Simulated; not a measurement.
# Pt3Sc, a composed functional: a self-consistent calculation at fixed positions

Program: an electronic-structure code (development build), plane waves with its own PAW datasets. The cell is a known structure type with other elements put in, at an estimated volume, with no exact symmetry. It was generated, and needn't be a real material.

## Input

Lengths are in Å, energies in eV and positions fractional. Keys for the starting density, mixing and convergence are left out.

```yaml
crystal:
  lattice:
    - [3.92814514, 0.08504803, 0.00047487]
    - [0.08504803, 3.96785356, -0.06307246]
    - [0.00047487, -0.06307246, 4.03750192]
  atoms:
    - { symbol: Pt, position: [0.993481, 0.490083, 0.465826] }
    - { symbol: Pt, position: [0.4994, 0.992007, 0.506518] }
    - { symbol: Pt, position: [0.491857, 0.484125, 0.979227] }
    - { symbol: Sc, position: [0.989697, 0.007982, 0.980355] }
kpoints:
  mp_grid: { grid: [5, 5, 5], shift: [0.5, 0.5, 0.5] }
magnetization:
  spin_polarized: false
scf:
  occupations: { method: gaussian, width: 0.0584 }
  lower_state_search: "off"
hamiltonian:
  pseudopotentials: { kind: paw }
  xc: { exchange: slater, correlation: lda }
basis:
  ecutwfc: 420
```

## Result

- Free energy: -38828.1245 eV per cell, -9707.0311 eV per atom (its zero depends on the PAW datasets)
- Energy extrapolated to zero smearing: -38828.1228 eV per cell
- Valence electrons: 65
- k-points at the start of the run: 63
- Spin: not polarised

Electrons near each atom are the smooth valence density's integral over a sphere (radii in Å: Pt 1.40, Sc 1.40). The spheres may overlap, only waves up to 11 Å⁻¹ are summed, and the values aren't ionic charges.

| Atom | Electrons |
|---|---|
| Pt 1 | 17.10 |
| Pt 2 | 17.10 |
| Pt 3 | 17.10 |
| Sc 4 | 9.89 |

Long-wave Fourier components of the smooth valence density, as its integral over the cell times exp(-iG·r), in electrons:

| h k l | d, Å | Re | Im |
|---|---|---|---|
| 0 0 1 | 4.036 | -5.47 | 0.40 |
| 0 1 0 | 3.964 | -5.49 | -1.89 |
| 1 0 0 | 3.925 | -5.54 | 0.32 |
| 0 1 -1 | 2.874 | -4.48 | -3.29 |
| 1 1 0 | 2.851 | -4.32 | 0.01 |
| 1 0 1 | 2.816 | -3.83 | -3.69 |
| 1 0 -1 | 2.812 | -4.05 | 2.68 |
| 0 1 1 | 2.784 | -4.30 | 0.80 |
| 1 -1 0 | 2.731 | -4.10 | 0.87 |
| 1 1 -1 | 2.353 | 29.4 | -0.51 |
| 1 1 1 | 2.305 | 27.9 | 5.45 |
| 1 -1 1 | 2.286 | 28.0 | 2.59 |
| 1 -1 -1 | 2.238 | 27.1 | -3.22 |
| 0 0 2 | 2.018 | 22.5 | 4.82 |

This state isn't known to be the ground state.
